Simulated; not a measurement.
# B2C4N2, PBE: a self-consistent calculation at fixed positions

Program: an electronic-structure code (development build), plane waves with its own PAW datasets. The cell is strained, with displaced atoms. It was generated, and needn't be a real material.

## Input

Lengths are in Å, energies in eV and positions fractional. Keys for the starting density, mixing and convergence are left out.

```yaml
crystal:
  lattice:
    - [2.564396, -0.000361, -0.001428]
    - [-0.000715, 5.080753, -0.005477]
    - [-0.002026, -0.003925, 3.646216]
  atoms:
    - { symbol: B, position: [0.489622, 0.001417, 0.102748] }
    - { symbol: B, position: [0.470031, 0.503306, 0.136159] }
    - { symbol: C, position: [0.98614, 0.994869, 0.862277] }
    - { symbol: C, position: [0.991119, 0.485468, 0.866357] }
    - { symbol: C, position: [0.004234, 0.246923, 0.636108] }
    - { symbol: C, position: [0.987389, 0.752441, 0.623813] }
    - { symbol: "N", position: [0.492888, 0.244667, 0.362725] }
    - { symbol: "N", position: [0.505971, 0.760609, 0.378911] }
kpoints:
  mp_grid: { grid: [7, 4, 5], shift: [0.0, 0.5, 0.0] }
magnetization:
  spin_polarized: false
scf:
  occupations: { method: fermi_dirac }
  lower_state_search: "off"
hamiltonian:
  pseudopotentials: { kind: paw }
  xc: pbe
basis:
  ecutwfc: 420
```

## Result

- Free energy: -2083.8585 eV per cell, -260.4823 eV per atom (its zero depends on the PAW datasets)
- Energy extrapolated to zero smearing: -2083.8585 eV per cell
- Valence electrons: 32
- k-points at the start of the run: 70
- Spin: not polarised

Electrons near each atom are the smooth valence density's integral over a sphere (radii in Å: B 1.15, C 1.06, N 1.02). The spheres may overlap, only waves up to 11 Å⁻¹ are summed, and the values aren't ionic charges.

| Atom | Electrons |
|---|---|
| B 1 | 4.35 |
| B 2 | 4.17 |
| C 3 | 4.81 |
| C 4 | 4.63 |
| C 5 | 4.48 |
| C 6 | 4.48 |
| N 7 | 5.34 |
| N 8 | 5.40 |

Long-wave Fourier components of the smooth valence density, as the integral over the cell of the density times exp(-iG·r), in electrons:

| h k l | d, Å | Re | Im |
|---|---|---|---|
| 0 1 0 | 5.081 | 0.56 | -0.19 |
| 0 0 1 | 3.646 | -2.34 | 0.31 |
| 0 1 -1 | 2.965 | -0.11 | -0.51 |
| 0 1 1 | 2.959 | -0.14 | -0.36 |
| 1 0 0 | 2.564 | -0.22 | 0.10 |
| 0 2 0 | 2.540 | -3.01 | 0.62 |
| 1 -1 0 | 2.290 | 0.17 | 0.26 |
| 1 1 0 | 2.289 | -0.55 | 0.05 |
| 1 0 -1 | 2.099 | 2.63 | -8.42 |
| 1 0 1 | 2.096 | 1.96 | 8.35 |
| 0 2 -1 | 2.087 | 8.00 | -2.51 |
| 0 2 1 | 2.082 | 7.61 | 2.74 |
| 1 1 -1 | 1.940 | -0.03 | -0.08 |
| 1 -1 -1 | 1.939 | 0.06 | -0.09 |

This state isn't known to be the ground state.
